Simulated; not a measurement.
# TmRu2Si2, r2SCAN: a self-consistent calculation at fixed positions

Program: an electronic-structure code (development build), plane waves with its own PAW datasets. The cell is a known structure type with other elements put in, then strained and with its atoms displaced. It was generated, and needn't be a real material.

## Input

Lengths are in Å, energies in eV and positions fractional. Keys for the starting density, mixing and convergence are left out.

```yaml
crystal:
  lattice:
    - [-0.002666, 4.130944, -0.000665]
    - [4.126418, -0.002666, -0.004074]
    - [2.066625, 2.064914, -4.803808]
  atoms:
    - { symbol: Tm, position: [7.7e-05, 0.005279, 0.004101] }
    - { symbol: Ru, position: [0.75634, 0.24772, 0.514415] }
    - { symbol: Ru, position: [0.250835, 0.766218, 0.499554] }
    - { symbol: Si, position: [0.383366, 0.359643, 0.276002] }
    - { symbol: Si, position: [0.627186, 0.607809, 0.762869] }
kpoints:
  mp_grid: { grid: [5, 5, 4], shift: [0.0, 0.0, 0.5] }
magnetization:
  spin_polarized: false
scf:
  occupations: { method: fermi_dirac }
  lower_state_search: standard
hamiltonian:
  pseudopotentials: { kind: paw }
  xc: r2scan
basis:
  ecutwfc: 500
```

## Result

- Free energy: -25985.7685 eV per cell, -5197.1537 eV per atom (its zero depends on the PAW datasets)
- Energy extrapolated to zero smearing: -25985.5848 eV per cell
- Valence electrons: 63
- k-points at the start of the run: 50
- Spin: not polarised

Electrons near each atom are the smooth valence density's integral over a sphere (radii in Å: Tm 1.40, Ru 1.40, Si 1.40). The spheres may overlap, only waves up to 11 Å⁻¹ are summed, and the values aren't ionic charges.

| Atom | Electrons |
|---|---|
| Tm 1 | 20.83 |
| Ru 2 | 15.56 |
| Ru 3 | 15.57 |
| Si 4 | 4.18 |
| Si 5 | 3.99 |

Long-wave Fourier components of the smooth valence density, as the integral over the cell of the density times exp(-iG·r), in electrons:

| h k l | d, Å | Re | Im |
|---|---|---|---|
| 0 0 1 | 4.801 | -7.00 | 0.67 |
| 1 0 1 | 3.795 | 13.8 | 0.02 |
| 1 0 0 | 3.794 | 15.5 | 0.07 |
| 0 1 1 | 3.794 | 15.0 | -0.97 |
| 0 1 0 | 3.788 | 16.5 | -0.92 |
| 1 -1 0 | 2.921 | -1.35 | -0.21 |
| 1 1 1 | 2.917 | -1.30 | 1.07 |
| 0 1 2 | 2.532 | 14.4 | -1.24 |
| 1 0 2 | 2.531 | 16.8 | -1.18 |
| 1 0 -1 | 2.530 | 15.5 | 0.44 |
| 0 1 -1 | 2.527 | 13.3 | 0.09 |
| 1 -1 -1 | 2.497 | 29.8 | 1.89 |
| 1 1 2 | 2.495 | 29.5 | -3.63 |
| 1 -1 1 | 2.494 | 29.6 | -0.23 |

This state isn't known to be the ground state. Spin polarisation was switched off, and a magnetic state may lie much lower.
